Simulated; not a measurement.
# Te2Pd, a composed functional: a self-consistent calculation at fixed positions

Program: an electronic-structure code (development build), plane waves with its own PAW datasets. The cell is a crystal's, with a point defect. It was generated, and needn't be a real material.

## Input

Lengths are in Å, energies in eV and positions fractional. Keys for the starting density, mixing and convergence are left out.

```yaml
crystal:
  lattice:
    - [1.91575, 3.329016, 0.005063]
    - [-1.933089, 3.339027, -0.007208]
    - [0.015917, -0.001607, 5.026514]
  atoms:
    - { symbol: Te, position: [0.013666, 0.994316, 0.98775] }
    - { symbol: Pd, position: [0.325316, 0.331558, 0.261208], spin: 1.0 }
    - { symbol: Te, position: [0.682884, 0.672649, 0.747717] }
kpoints:
  mp_grid: { grid: [3, 3, 2], shift: [0, 0, 0] }
magnetization:
  spin_polarized: true
scf:
  occupations: { method: fermi_dirac }
hamiltonian:
  pseudopotentials: { kind: paw }
  xc:
    exchange: hjs_pbesol
    correlation: pbesol
    exx: { coeff: 0.254, omega: 0.177 }
basis:
  ecutwfc: 420
```

## Result

The hybrid ran on the mesh above. Its free energy and density were then corrected to a 5×5×4 mesh, by adding the change that a PBEsol run showed between the two meshes.

- Free energy: -20779.2676 eV per cell, -6926.4225 eV per atom (its zero depends on the PAW datasets)
- Valence electrons: 50
- k-points at the start of the run: 10
- Spin: collinear, with every site's spin moment under 0.01 μB

Electrons near each atom are the smooth valence density's integral over a sphere (radii in Å: Te 1.40, Pd 1.40). The spheres may overlap, only waves up to 11 Å⁻¹ are summed, and the values aren't ionic charges.

| Atom | Electrons |
|---|---|
| Te 1 | 14.60 |
| Pd 2 | 17.44 |
| Te 3 | 14.47 |

Long-wave Fourier components of the smooth valence density, as its integral over the cell times exp(-iG·r), in electrons:

| h k l | d, Å | Re | Im |
|---|---|---|---|
| 0 0 1 | 5.026 | 11.5 | -1.49 |
| 0 1 0 | 3.341 | -0.81 | -1.65 |
| 1 1 0 | 3.334 | -3.12 | 1.99 |
| 1 0 0 | 3.326 | 0.18 | -2.82 |
| 0 1 -1 | 2.790 | 26.5 | -1.16 |
| 1 0 1 | 2.780 | -8.63 | 1.86 |
| 1 1 -1 | 2.779 | -6.89 | -2.27 |
| 1 1 1 | 2.778 | 25.2 | 0.41 |
| 0 1 1 | 2.775 | -8.18 | 2.79 |
| 1 0 -1 | 2.767 | 26.6 | -2.30 |
| 0 0 2 | 2.513 | -9.96 | 2.32 |
| 0 1 -2 | 2.014 | 11.5 | 0.82 |
| 1 0 2 | 2.010 | 12.8 | 1.16 |
| 1 1 -2 | 2.007 | 14.6 | -2.23 |

This state isn't known to be the ground state.
